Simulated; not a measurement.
# Zn4Pd2O8, a composed functional +U: a self-consistent calculation at fixed positions

Program: an electronic-structure code (development build), plane waves with its own PAW datasets. The cell is strained, with displaced atoms. It was generated, and needn't be a real material.

## Input

Lengths are in Å, energies in eV and positions fractional. Keys for the starting density, mixing and convergence are left out.

```yaml
crystal:
  lattice:
    - [0.001091, 4.209238, 4.206136]
    - [4.214645, -0.004718, 4.211945]
    - [4.212355, 4.212757, -0.002429]
  atoms:
    - { symbol: Zn, position: [0.509701, 0.500504, 0.493987] }
    - { symbol: Zn, position: [0.005888, 0.516754, 0.497136] }
    - { symbol: Zn, position: [0.496533, 0.510496, 0.995968] }
    - { symbol: Zn, position: [0.479148, 0.008403, 0.504892] }
    - { symbol: Pd, position: [0.876956, 0.872721, 0.866855] }
    - { symbol: Pd, position: [0.121175, 0.109223, 0.135069] }
    - { symbol: O, position: [0.262449, 0.22508, 0.259062] }
    - { symbol: O, position: [0.263, 0.747953, 0.759925] }
    - { symbol: O, position: [0.233169, 0.264017, 0.753435] }
    - { symbol: O, position: [0.734392, 0.245541, 0.759898] }
    - { symbol: O, position: [0.769349, 0.232932, 0.248121] }
    - { symbol: O, position: [0.754925, 0.7602, 0.745547] }
    - { symbol: O, position: [0.25405, 0.725334, 0.24172] }
    - { symbol: O, position: [0.751578, 0.747899, 0.255482] }
kpoints:
  mp_grid: { grid: [4, 4, 4], shift: [0.0, 0.0, 0.0] }
magnetization:
  spin_polarized: false
scf:
  occupations: { method: tetrahedron }
  lower_state_search: "off"
hamiltonian:
  pseudopotentials: { kind: paw }
  xc: { exchange: { b88: 0.29, pbe: 0.71 }, correlation: pbesol }
  hubbard:
    projectors: all-electron-ortho-atomic
    sites: [{ species: Pd, l: d, u_eff: 2.1 }]
basis:
  ecutwfc: 420
```

## Result

- Free energy: -31818.3942 eV per cell, -2272.7424 eV per atom (its zero depends on the PAW datasets)
- Valence electrons: 132
- k-points at the start of the run: 36
- Spin: not polarised

Electrons near each atom are the smooth valence density's integral over a sphere (radii in Å: Zn 1.40, Pd 1.40, O 0.95). The spheres may overlap, only waves up to 11 Å⁻¹ are summed, and the values aren't ionic charges.

| Atom | Electrons |
|---|---|
| Zn 1 | 11.51 |
| Zn 2 | 11.71 |
| Zn 3 | 11.73 |
| Zn 4 | 11.70 |
| Pd 5 | 18.50 |
| Pd 6 | 18.56 |
| O 7 | 5.69 |
| O 8 | 5.72 |
| O 9 | 5.69 |
| O 10 | 5.69 |
| O 11 | 5.78 |
| O 12 | 5.78 |
| O 13 | 5.76 |
| O 14 | 5.68 |

Eigenvalues of the Hubbard occupation matrices (for one spin):

- Pd 5 4d: 0.66 0.75 0.77 0.98 0.98
- Pd 6 4d: 0.65 0.74 0.79 0.98 0.98

Long-wave Fourier components of the smooth valence density, as its integral over the cell times exp(-iG·r), in electrons:

| h k l | d, Å | Re | Im |
|---|---|---|---|
| 0 1 0 | 4.869 | 1.98 | 2.50 |
| 0 0 1 | 4.865 | -0.12 | -0.12 |
| 1 1 1 | 4.862 | 0.39 | -1.75 |
| 1 0 0 | 4.860 | 1.02 | -1.24 |
| 1 0 1 | 4.213 | -1.17 | -0.24 |
| 0 1 1 | 4.213 | -0.45 | 0.20 |
| 1 1 0 | 4.210 | 1.71 | 0.55 |
| 0 1 -1 | 2.981 | 22.3 | 1.49 |
| 1 -1 0 | 2.980 | 22.7 | -1.19 |
| 1 2 1 | 2.979 | -22.5 | 2.40 |
| 1 1 2 | 2.979 | -22.3 | -1.22 |
| 1 0 -1 | 2.977 | 22.4 | 1.31 |
| 2 1 1 | 2.975 | -22.7 | -8.88 |
| 1 -1 1 | 2.542 | 26.5 | 2.15 |

This state isn't known to be the ground state.
